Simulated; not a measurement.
# Fe2Cl4, r2SCAN +U: a self-consistent calculation at fixed positions

Program: an electronic-structure code (development build), plane waves with its own PAW datasets. The cell is a known structure type with other elements put in, at an estimated volume. It was generated, and needn't be a real material.

## Input

Lengths are in Å, energies in eV and positions fractional. Keys for the starting density, mixing and convergence are left out.

```yaml
crystal:
  lattice:
    - [5.90952427, 0.0, 0.0]
    - [0.0, 5.90952427, 0.0]
    - [0.0, 0.0, 3.88463569]
  atoms:
    - { symbol: Fe, position: [0.0, 0.0, 0.0], spin: 4.0 }
    - { symbol: Fe, position: [0.5, 0.5, 0.5], spin: -4.0 }
    - { symbol: Cl, position: [0.304, 0.304, 0.0] }
    - { symbol: Cl, position: [0.696, 0.696, 0.0] }
    - { symbol: Cl, position: [0.804, 0.196, 0.5] }
    - { symbol: Cl, position: [0.196, 0.804, 0.5] }
kpoints:
  mp_grid: { grid: [3, 3, 5], shift: [0.5, 0.5, 0.0] }
magnetization:
  spin_polarized: true
scf:
  occupations: { method: fermi_dirac, width: 0.0632 }
hamiltonian:
  pseudopotentials: { kind: paw }
  xc: r2scan
  hubbard:
    projectors: all-electron-ortho-atomic
    sites: [{ species: Fe, l: d, u_eff: 4.08 }]
basis:
  ecutwfc: 500
```

## Result

- Free energy: -13311.0504 eV per cell, -2218.5084 eV per atom (its zero depends on the PAW datasets)
- Energy extrapolated to zero smearing: -13311.0504 eV per cell
- Valence electrons: 60
- k-points at the start of the run: 12
- Spin: collinear
- Total spin moment of the cell: about 0.0 μB

Electrons near each atom are the smooth valence density's integral over a sphere (radii in Å: Fe 1.40, Cl 1.28). The spheres may overlap, only waves up to 11 Å⁻¹ are summed, and the values aren't ionic charges. The spin moments are the program's own, from other spheres that don't overlap.

| Atom | Electrons | Spin moment, μB |
|---|---|---|
| Fe 1 | 14.83 | 3.69 |
| Fe 2 | 14.83 | -3.69 |
| Cl 3 | 6.27 | -0.01 |
| Cl 4 | 6.27 | -0.01 |
| Cl 5 | 6.27 | 0.01 |
| Cl 6 | 6.27 | 0.01 |

Long-wave Fourier components of the smooth valence density, as the integral over the cell of the density times exp(-iG·r), in electrons:

| h k l | d, Å | Re | Im |
|---|---|---|---|
| 1 1 0 | 4.179 | 27.9 | 0.00 |
| 1 -1 0 | 4.179 | 27.9 | 0.00 |
| 0 1 1 | 3.246 | 18.1 | 0.00 |
| 0 1 -1 | 3.246 | 18.1 | 0.00 |
| 1 0 1 | 3.246 | 18.1 | 0.00 |
| 1 0 -1 | 3.246 | 18.1 | 0.00 |
| 0 2 0 | 2.955 | 11.7 | 0.00 |
| 2 0 0 | 2.955 | 11.7 | 0.00 |
| 1 1 1 | 2.845 | -11.5 | 0.00 |
| 1 1 -1 | 2.845 | -11.5 | 0.00 |
| 1 -1 1 | 2.845 | 11.5 | 0.00 |
| 1 -1 -1 | 2.845 | 11.5 | 0.00 |
| 1 2 0 | 2.643 | 6.95 | 0.00 |
| 1 -2 0 | 2.643 | -6.95 | 0.00 |

This state isn't known to be the ground state.
